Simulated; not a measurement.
# Se4Cm2, PBE: a self-consistent calculation at fixed positions

Program: an electronic-structure code (development build), plane waves with its own PAW datasets. The cell matches entry 9008340 of the Crystallography Open Database, at 0.993 times its volume per atom.

## Input

Lengths are in Å, energies in eV and positions fractional. Keys for the starting density, mixing and convergence are left out.

```yaml
crystal:
  lattice:
    - [4.086648, 0.0, 0.0]
    - [0.0, 4.086648, 0.0]
    - [0.0, 0.0, 8.349893]
  atoms:
    - { symbol: Se, position: [0.0, 0.0, 0.0] }
    - { symbol: Se, position: [0.5, 0.5, 0.0] }
    - { symbol: Se, position: [0.5, 0.0, 0.63] }
    - { symbol: Se, position: [0.0, 0.5, 0.37] }
    - { symbol: Cm, position: [0.5, 0.0, 0.27] }
    - { symbol: Cm, position: [0.0, 0.5, 0.73] }
kpoints:
  mp_grid: { grid: [5, 5, 2], shift: [0.5, 0.5, 0.0] }
magnetization:
  spin_polarized: false
scf:
  occupations: { method: fermi_dirac }
  lower_state_search: "off"
hamiltonian:
  pseudopotentials: { kind: paw }
  xc: pbe
basis:
  ecutwfc: 420
```

## Result

- Free energy: -54264.4360 eV per cell, -9044.0727 eV per atom (its zero depends on the PAW datasets)
- Energy extrapolated to zero smearing: -54263.7991 eV per cell
- Valence electrons: 100
- k-points at the start of the run: 12
- Spin: not polarised

Electrons near each atom are the smooth valence density's integral over a sphere (radii in Å: Se 1.40, Cm 1.40). The spheres may overlap, only waves up to 11 Å⁻¹ are summed, and the values aren't ionic charges.

| Atom | Electrons |
|---|---|
| Se 1 | 14.95 |
| Se 2 | 14.95 |
| Se 3 | 15.05 |
| Se 4 | 15.05 |
| Cm 5 | 15.46 |
| Cm 6 | 15.46 |

Long-wave Fourier components of the smooth valence density, as its integral over the cell times exp(-iG·r), in electrons:

| h k l | d, Å | Re | Im |
|---|---|---|---|
| 0 0 1 | 8.350 | 5.37 | 0.00 |
| 0 0 2 | 4.175 | -0.30 | 0.00 |
| 0 1 1 | 3.671 | 0.00 | -4.96 |
| 0 1 -1 | 3.671 | 0.00 | 4.96 |
| 1 0 1 | 3.671 | 0.00 | 4.96 |
| 1 0 -1 | 3.671 | 0.00 | -4.96 |
| 0 1 2 | 2.920 | 0.00 | -16.8 |
| 0 1 -2 | 2.920 | 0.00 | 16.8 |
| 1 0 2 | 2.920 | 0.00 | 16.8 |
| 1 0 -2 | 2.920 | 0.00 | -16.8 |
| 1 1 0 | 2.890 | -18.5 | 0.00 |
| 1 -1 0 | 2.890 | -18.5 | 0.00 |
| 0 0 3 | 2.783 | 42.9 | 0.00 |
| 1 1 1 | 2.731 | 36.5 | 0.00 |

This state isn't known to be the ground state.
